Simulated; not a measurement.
# Mn4Ge4Y4, a composed functional: a self-consistent calculation at fixed positions

Program: an electronic-structure code (development build), plane waves with its own PAW datasets. The cell is strained, with displaced atoms. It was generated, and needn't be a real material.

## Input

Lengths are in Å, energies in eV and positions fractional. Keys for the starting density, mixing and convergence are left out.

```yaml
crystal:
  lattice:
    - [6.885332, -0.128514, -0.005459]
    - [-0.07494, 4.198701, 0.093715]
    - [-0.006333, 0.186426, 7.754907]
  atoms:
    - { symbol: Mn, position: [0.142203, 0.243546, 0.059359], spin: 4.5 }
    - { symbol: Mn, position: [0.340571, 0.746046, 0.56679], spin: -4.5 }
    - { symbol: Mn, position: [0.63513, 0.232951, 0.450584], spin: 4.5 }
    - { symbol: Mn, position: [0.837229, 0.761114, 0.951719], spin: -4.5 }
    - { symbol: Ge, position: [0.280975, 0.289002, 0.360139] }
    - { symbol: Ge, position: [0.210493, 0.728243, 0.870877] }
    - { symbol: Ge, position: [0.744704, 0.24926, 0.139355] }
    - { symbol: Ge, position: [0.7409, 0.768042, 0.625782] }
    - { symbol: "Y", position: [0.017362, 0.282772, 0.6758] }
    - { symbol: "Y", position: [0.466979, 0.746266, 0.173802] }
    - { symbol: "Y", position: [0.52361, 0.257534, 0.818125] }
    - { symbol: "Y", position: [0.986417, 0.746989, 0.305993] }
kpoints:
  mp_grid: { grid: [3, 4, 3], shift: [0.5, 0.5, 0.0] }
magnetization:
  spin_polarized: true
scf:
  occupations: { method: fermi_dirac }
hamiltonian:
  pseudopotentials: { kind: paw }
  xc:
    exchange: { pbe: { weight: 1.0, kappa: 0.535, mu: 0.2665 } }
    correlation: { pbe: 1.0 }
basis:
  ecutwfc: 420
```

## Result

- Free energy: -48350.1371 eV per cell, -4029.1781 eV per atom (its zero depends on the PAW datasets)
- Energy extrapolated to zero smearing: -48349.9741 eV per cell
- Valence electrons: 160
- k-points at the start of the run: 18
- Spin: collinear
- Total spin moment of the cell: about 0.0 μB

Electrons near each atom are the smooth valence density's integral over a sphere (radii in Å: Mn 1.40, Ge 1.40, Y 1.40). The spheres may overlap, only waves up to 11 Å⁻¹ are summed, and the values aren't ionic charges. The spin moments are the program's own, from other spheres that don't overlap.

| Atom | Electrons | Spin moment, μB |
|---|---|---|
| Mn 1 | 14.39 | 2.96 |
| Mn 2 | 14.33 | -3.08 |
| Mn 3 | 14.42 | 2.96 |
| Mn 4 | 14.39 | -3.05 |
| Ge 5 | 13.31 | -0.01 |
| Ge 6 | 13.28 | 0.01 |
| Ge 7 | 13.25 | 0.00 |
| Ge 8 | 13.25 | 0.00 |
| Y 9 | 9.00 | 0.05 |
| Y 10 | 9.06 | -0.03 |
| Y 11 | 8.97 | 0.06 |
| Y 12 | 8.99 | -0.02 |

Long-wave Fourier components of the smooth valence density, as the integral over the cell of the density times exp(-iG·r), in electrons:

| h k l | d, Å | Re | Im |
|---|---|---|---|
| 0 0 1 | 7.749 | 0.91 | -1.06 |
| 1 0 0 | 6.882 | -1.00 | -0.40 |
| 1 0 -1 | 5.146 | 19.6 | -1.50 |
| 1 0 1 | 5.145 | 18.3 | 2.49 |
| 0 1 0 | 4.193 | -2.78 | 0.38 |
| 0 0 2 | 3.874 | 13.7 | -4.77 |
| 0 1 1 | 3.761 | -23.7 | 1.29 |
| 1 -1 0 | 3.640 | -1.58 | 2.17 |
| 0 1 -1 | 3.618 | 24.8 | 1.00 |
| 1 1 0 | 3.524 | -0.11 | 11.5 |
| 2 0 0 | 3.441 | -30.2 | -4.48 |
| 1 0 -2 | 3.377 | -15.6 | 2.90 |
| 1 0 2 | 3.376 | 14.3 | 2.22 |
| 1 -1 -1 | 3.347 | 7.73 | 0.77 |

This state isn't known to be the ground state.
